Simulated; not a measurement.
# Mn2F4, LDA +U: a self-consistent calculation at fixed positions

Program: an electronic-structure code (development build), plane waves with its own PAW datasets. The cell is a known structure type with other elements put in, at an estimated volume. It was generated, and needn't be a real material.

## Input

Lengths are in Å, energies in eV and positions fractional. Keys for the starting density, mixing and convergence are left out.

```yaml
crystal:
  lattice:
    - [5.09739628, 0.0, 0.0]
    - [0.0, 5.09739628, 0.0]
    - [0.0, 0.0, 3.35078199]
  atoms:
    - { symbol: Mn, position: [0.0, 0.0, 0.0], spin: 5.0 }
    - { symbol: Mn, position: [0.5, 0.5, 0.5], spin: 5.0 }
    - { symbol: F, position: [0.304, 0.304, 0.0] }
    - { symbol: F, position: [0.696, 0.696, 0.0] }
    - { symbol: F, position: [0.804, 0.196, 0.5] }
    - { symbol: F, position: [0.196, 0.804, 0.5] }
kpoints:
  mp_grid: { grid: [4, 4, 5], shift: [0.0, 0.0, 0.0] }
magnetization:
  spin_polarized: true
scf:
  occupations: { method: fermi_dirac, width: 0.0517 }
  lower_state_search: full
hamiltonian:
  pseudopotentials: { kind: paw }
  xc: lda
  hubbard:
    projectors: all-electron-ortho-atomic
    sites: [{ species: Mn, l: d, u_eff: 6.06 }]
basis:
  ecutwfc: 420
```

## Result

- Free energy: -10857.0727 eV per cell, -1809.5121 eV per atom (its zero depends on the PAW datasets)
- Energy extrapolated to zero smearing: -10857.0727 eV per cell
- Valence electrons: 58
- k-points at the start of the run: 42 (the crystal's symmetry wasn't imposed)
- Spin: collinear
- Total spin moment of the cell: about 0.0 μB

Electrons near each atom are the smooth valence density's integral over a sphere (radii in Å: Mn 1.40, F 0.96). The spheres may overlap, only waves up to 11 Å⁻¹ are summed, and the values aren't ionic charges. The spin moments are the program's own, from other spheres that don't overlap.

| Atom | Electrons | Spin moment, μB |
|---|---|---|
| Mn 1 | 13.83 | -4.32 |
| Mn 2 | 13.83 | 4.32 |
| F 3 | 6.68 | 0.02 |
| F 4 | 6.68 | 0.02 |
| F 5 | 6.68 | -0.02 |
| F 6 | 6.68 | -0.02 |

Long-wave Fourier components of the smooth valence density, as its integral over the cell times exp(-iG·r), in electrons:

| h k l | d, Å | Re | Im |
|---|---|---|---|
| 1 1 0 | 3.604 | 25.0 | 0.00 |
| 1 -1 0 | 3.604 | 25.0 | 0.00 |
| 0 1 1 | 2.800 | 12.7 | 0.00 |
| 0 1 -1 | 2.800 | 12.7 | 0.00 |
| 1 0 1 | 2.800 | 12.7 | 0.00 |
| 1 0 -1 | 2.800 | 12.7 | 0.00 |
| 0 2 0 | 2.549 | 3.24 | 0.00 |
| 2 0 0 | 2.549 | 3.24 | 0.00 |
| 1 1 1 | 2.454 | -17.1 | 0.00 |
| 1 1 -1 | 2.454 | -17.1 | 0.00 |
| 1 -1 1 | 2.454 | 17.1 | 0.00 |
| 1 -1 -1 | 2.454 | 17.1 | 0.00 |
| 1 2 0 | 2.280 | 10.7 | 0.00 |
| 1 -2 0 | 2.280 | -10.7 | 0.00 |

This state isn't known to be the ground state.
